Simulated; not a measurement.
# YSbNi, a composed functional: a self-consistent calculation at fixed positions

Program: an electronic-structure code (development build), plane waves with its own PAW datasets. The cell is strained, with displaced atoms. It was generated, and needn't be a real material.

## Input

Lengths are in Å, energies in eV and positions fractional. Keys for the starting density, mixing and convergence are left out.

```yaml
crystal:
  lattice:
    - [0.010763, 3.161279, 3.266672]
    - [3.466087, 0.001095, 3.27634]
    - [3.32832, 3.033181, 0.138862]
  atoms:
    - { symbol: "Y", position: [0.495426, 0.499025, 0.49106] }
    - { symbol: Sb, position: [0.004047, 0.970585, 0.021627] }
    - { symbol: Ni, position: [0.214386, 0.245409, 0.257384], spin: 2.0 }
kpoints:
  mp_grid: { grid: [3, 3, 3], shift: [0, 0, 0] }
magnetization:
  spin_polarized: true
scf:
  occupations: { method: gaussian, width: 0.24 }
hamiltonian:
  pseudopotentials: { kind: paw }
  xc:
    exchange: pbe
    correlation: pbe
    exx: { coeff: 0.432, omega: 0.309 }
basis:
  ecutwfc: 420
```

## Result

The hybrid ran on the mesh above. Its free energy and density were then corrected to a 5×5×5 mesh, by adding the change that a PBE run showed between the two meshes.

- Free energy: -16184.1724 eV per cell, -5394.7241 eV per atom (its zero depends on the PAW datasets)
- Valence electrons: 44
- k-points at the start of the run: 14
- Spin: collinear, with every site's spin moment under 0.01 μB

Electrons near each atom are the smooth valence density's integral over a sphere (radii in Å: Y 1.40, Sb 1.40, Ni 1.38). The spheres may overlap, only waves up to 11 Å⁻¹ are summed, and the values aren't ionic charges.

| Atom | Electrons |
|---|---|
| Y 1 | 8.83 |
| Sb 2 | 13.22 |
| Ni 3 | 17.76 |

Long-wave Fourier components of the smooth valence density, as the integral over the cell of the density times exp(-iG·r), in electrons:

| h k l | d, Å | Re | Im |
|---|---|---|---|
| 1 1 1 | 3.779 | 0.92 | 14.5 |
| 1 0 0 | 3.768 | 7.37 | -15.2 |
| 0 1 0 | 3.768 | 4.26 | -13.2 |
| 0 0 1 | 3.567 | 3.15 | -16.6 |
| 0 1 1 | 3.387 | 1.18 | 1.09 |
| 1 1 0 | 3.197 | 1.08 | -1.86 |
| 1 0 1 | 3.093 | 0.57 | -3.50 |
| 1 2 1 | 2.381 | 22.5 | 4.66 |
| 1 -1 0 | 2.332 | 22.1 | 0.95 |
| 1 0 -1 | 2.273 | 21.5 | 3.76 |
| 2 1 1 | 2.272 | 20.8 | 5.28 |
| 1 1 2 | 2.239 | 21.4 | 1.62 |
| 0 1 -1 | 2.178 | 20.6 | 2.69 |
| 0 2 1 | 2.056 | 2.75 | 11.9 |

This state isn't known to be the ground state.
